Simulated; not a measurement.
# Cl4Se4Nb2, PBE: a self-consistent calculation at fixed positions

Program: an electronic-structure code (development build), plane waves with its own PAW datasets. The cell matches entry 1522780 of the Crystallography Open Database, at 0.983 times its volume per atom.

## Input

Lengths are in Å, energies in eV and positions fractional. Keys for the starting density, mixing and convergence are left out.

```yaml
crystal:
  lattice:
    - [6.312854, 0.0, 0.0]
    - [-3.152132, 5.684263, 0.0]
    - [-2.628006, 1.777093, 6.484027]
  atoms:
    - { symbol: Cl, position: [0.5747, 0.3522, 0.2157] }
    - { symbol: Cl, position: [0.4253, 0.6478, 0.7843] }
    - { symbol: Se, position: [0.9165, 0.1049, 0.6679] }
    - { symbol: Se, position: [0.0835, 0.8951, 0.3321] }
    - { symbol: Cl, position: [0.1603, 0.5113, 0.2164] }
    - { symbol: Cl, position: [0.8397, 0.4887, 0.7836] }
    - { symbol: Se, position: [0.2673, 0.0465, 0.8542] }
    - { symbol: Se, position: [0.7327, 0.9535, 0.1458] }
    - { symbol: Nb, position: [0.129, 0.2601, 0.9997] }
    - { symbol: Nb, position: [0.871, 0.7399, 0.0003] }
kpoints:
  mp_grid: { grid: [4, 4, 3], shift: [0.0, 0.0, 0.5] }
magnetization:
  spin_polarized: false
scf:
  occupations: { method: fermi_dirac }
  lower_state_search: "off"
hamiltonian:
  pseudopotentials: { kind: paw }
  xc: pbe
basis:
  ecutwfc: 420
```

## Result

- Free energy: -35308.1136 eV per cell, -3530.8114 eV per atom (its zero depends on the PAW datasets)
- Energy extrapolated to zero smearing: -35308.1114 eV per cell
- Valence electrons: 118
- k-points at the start of the run: 26
- Spin: not polarised

Electrons near each atom are the smooth valence density's integral over a sphere (radii in Å: Cl 1.28, Se 1.40, Nb 1.40). The spheres may overlap, only waves up to 11 Å⁻¹ are summed, and the values aren't ionic charges.

| Atom | Electrons |
|---|---|
| Cl 1 | 6.25 |
| Cl 2 | 6.25 |
| Se 3 | 15.15 |
| Se 4 | 15.15 |
| Cl 5 | 6.25 |
| Cl 6 | 6.25 |
| Se 7 | 15.18 |
| Se 8 | 15.18 |
| Nb 9 | 11.40 |
| Nb 10 | 11.40 |

Long-wave Fourier components of the smooth valence density, as the integral over the cell of the density times exp(-iG·r), in electrons:

| h k l | d, Å | Re | Im |
|---|---|---|---|
| 0 0 1 | 6.484 | 30.5 | 0.00 |
| 0 1 0 | 5.482 | 29.4 | 0.00 |
| 1 0 0 | 5.390 | 31.3 | 0.00 |
| 1 -1 -1 | 5.185 | 13.3 | 0.00 |
| 1 -1 0 | 4.960 | 24.3 | 0.00 |
| 0 1 1 | 4.869 | 13.4 | 0.00 |
| 1 0 -1 | 4.671 | -6.13 | 0.00 |
| 1 0 1 | 3.764 | 4.10 | 0.00 |
| 0 1 -1 | 3.728 | -11.3 | 0.00 |
| 1 -1 -2 | 3.507 | -32.3 | 0.00 |
| 1 -1 1 | 3.303 | 5.85 | 0.00 |
| 1 1 0 | 3.249 | 6.09 | 0.00 |
| 1 -2 -1 | 3.243 | 3.86 | 0.00 |
| 0 0 2 | 3.242 | -17.1 | 0.00 |

This state isn't known to be the ground state.
